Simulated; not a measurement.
# O4Zr2, PBEsol: a self-consistent calculation at fixed positions

Program: an electronic-structure code (development build), plane waves with its own PAW datasets. The cell is strained, with displaced atoms. It was generated, and needn't be a real material.

## Input

Lengths are in Å, energies in eV and positions fractional. Keys for the starting density, mixing and convergence are left out.

```yaml
crystal:
  lattice:
    - [3.67820391, -0.01182994, 0.03394967]
    - [-0.01182994, 3.52475398, 0.00331661]
    - [0.04898085, 0.00478503, 5.1816094]
  atoms:
    - { symbol: O, position: [0.00326692, 0.49960338, 0.04996116] }
    - { symbol: O, position: [0.00361275, 0.50134522, 0.54757892] }
    - { symbol: O, position: [0.50172319, 0.00553215, 0.45153912] }
    - { symbol: O, position: [0.49488554, 0.00177569, 0.95643619] }
    - { symbol: Zr, position: [0.00058099, 0.00508933, 0.99534712] }
    - { symbol: Zr, position: [0.50001983, 0.4999699, 0.50079781] }
kpoints:
  mp_grid: { grid: [5, 5, 4], shift: [0.0, 0.5, 0.5] }
magnetization:
  spin_polarized: false
scf:
  occupations: { method: fermi_dirac }
  lower_state_search: "off"
hamiltonian:
  pseudopotentials: { kind: paw }
  xc: pbesol
basis:
  ecutwfc: 420
```

## Result

- Free energy: -10502.1103 eV per cell, -1750.3517 eV per atom (its zero depends on the PAW datasets)
- Energy extrapolated to zero smearing: -10502.1103 eV per cell
- Valence electrons: 48
- k-points at the start of the run: 50
- Spin: not polarised

Electrons near each atom are the smooth valence density's integral over a sphere (radii in Å: O 0.95, Zr 1.40). The spheres may overlap, only waves up to 11 Å⁻¹ are summed, and the values aren't ionic charges.

| Atom | Electrons |
|---|---|
| O 1 | 6.04 |
| O 2 | 5.93 |
| O 3 | 6.05 |
| O 4 | 5.94 |
| Zr 5 | 11.95 |
| Zr 6 | 11.95 |

Long-wave Fourier components of the smooth valence density, as its integral over the cell times exp(-iG·r), in electrons:

| h k l | d, Å | Re | Im |
|---|---|---|---|
| 0 0 1 | 5.181 | 0.02 | 0.09 |
| 1 0 0 | 3.678 | 0.00 | -0.35 |
| 0 1 0 | 3.525 | 0.00 | -0.43 |
| 1 0 1 | 3.026 | 12.0 | 0.01 |
| 1 0 -1 | 2.973 | 11.7 | -0.41 |
| 0 1 1 | 2.917 | 11.5 | -0.06 |
| 0 1 -1 | 2.912 | 11.6 | -0.20 |
| 0 0 2 | 2.591 | 24.0 | 0.01 |
| 1 -1 0 | 2.553 | -6.59 | 0.01 |
| 1 1 0 | 2.536 | -6.57 | 0.13 |
| 1 -1 1 | 2.301 | 0.01 | 0.40 |
| 1 1 1 | 2.291 | 0.04 | -0.11 |
| 1 -1 -1 | 2.280 | -0.04 | -0.24 |
| 1 1 -1 | 2.265 | -0.08 | -0.74 |

This state isn't known to be the ground state.
